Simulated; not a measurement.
# C3SbSe4, a composed functional: a self-consistent calculation at fixed positions

Program: an electronic-structure code (development build), plane waves with its own PAW datasets. The cell is a known structure type with other elements put in, then strained and with its atoms displaced. It was generated, and needn't be a real material.

## Input

Lengths are in Å, energies in eV and positions fractional. Keys for the starting density, mixing and convergence are left out.

```yaml
crystal:
  lattice:
    - [-0.053277, 5.353088, 0.011449]
    - [5.275798, -0.053277, -0.029956]
    - [2.641106, 2.638499, -5.267353]
  atoms:
    - { symbol: C, position: [0.4823, 0.497462, 0.017382] }
    - { symbol: Sb, position: [0.995765, 0.999324, 0.991946] }
    - { symbol: Se, position: [0.627889, 0.62254, 0.266043] }
    - { symbol: Se, position: [0.405204, 0.891556, 0.728402] }
    - { symbol: Se, position: [0.108768, 0.12755, 0.264083] }
    - { symbol: Se, position: [0.880144, 0.406008, 0.722942] }
    - { symbol: C, position: [0.758713, 0.261668, 0.497439] }
    - { symbol: C, position: [0.236611, 0.749, 0.492867] }
kpoints:
  mp_grid: { grid: [2, 2, 2], shift: [0, 0, 0] }
magnetization:
  spin_polarized: false
scf:
  occupations: { method: cold, width: 0.1123 }
hamiltonian:
  pseudopotentials: { kind: paw }
  xc: { preset: r2scan0, exx: 0.237 }
basis:
  ecutwfc: 500
```

## Result

The hybrid ran on the mesh above. Its free energy and density were then corrected to a 4×4×4 mesh, by adding the change that an r2SCAN run showed between the two meshes.

- Free energy: -29144.2296 eV per cell, -3643.0287 eV per atom (its zero depends on the PAW datasets)
- Valence electrons: 91
- k-points at the start of the run: 8
- Spin: not polarised

Electrons near each atom are the smooth valence density's integral over a sphere (radii in Å: C 1.06, Sb 1.40, Se 1.40). The spheres may overlap, only waves up to 11 Å⁻¹ are summed, and the values aren't ionic charges.

| Atom | Electrons |
|---|---|
| C 1 | 3.26 |
| Sb 2 | 13.57 |
| Se 3 | 15.23 |
| Se 4 | 15.08 |
| Se 5 | 15.15 |
| Se 6 | 15.16 |
| C 7 | 3.44 |
| C 8 | 3.35 |

Long-wave Fourier components of the smooth valence density, as its integral over the cell times exp(-iG·r), in electrons:

| h k l | d, Å | Re | Im |
|---|---|---|---|
| 0 0 1 | 5.258 | 2.04 | -0.16 |
| 1 0 0 | 4.778 | 8.71 | 2.80 |
| 1 0 1 | 4.762 | 7.41 | -2.31 |
| 0 1 1 | 4.736 | 8.12 | 0.61 |
| 0 1 0 | 4.694 | 7.20 | 0.76 |
| 1 -1 0 | 3.795 | 7.68 | 0.31 |
| 1 1 1 | 3.720 | 7.42 | -0.48 |
| 1 -1 -1 | 3.094 | 15.4 | 43.8 |
| 1 -1 1 | 3.061 | 18.8 | -42.1 |
| 1 1 2 | 3.044 | 17.8 | 44.4 |
| 1 1 0 | 3.030 | 11.0 | -42.3 |
| 1 0 -1 | 2.938 | 6.51 | 0.71 |
| 0 1 2 | 2.935 | 6.44 | 1.19 |
| 1 0 2 | 2.927 | 7.54 | -0.92 |

This state isn't known to be the ground state.
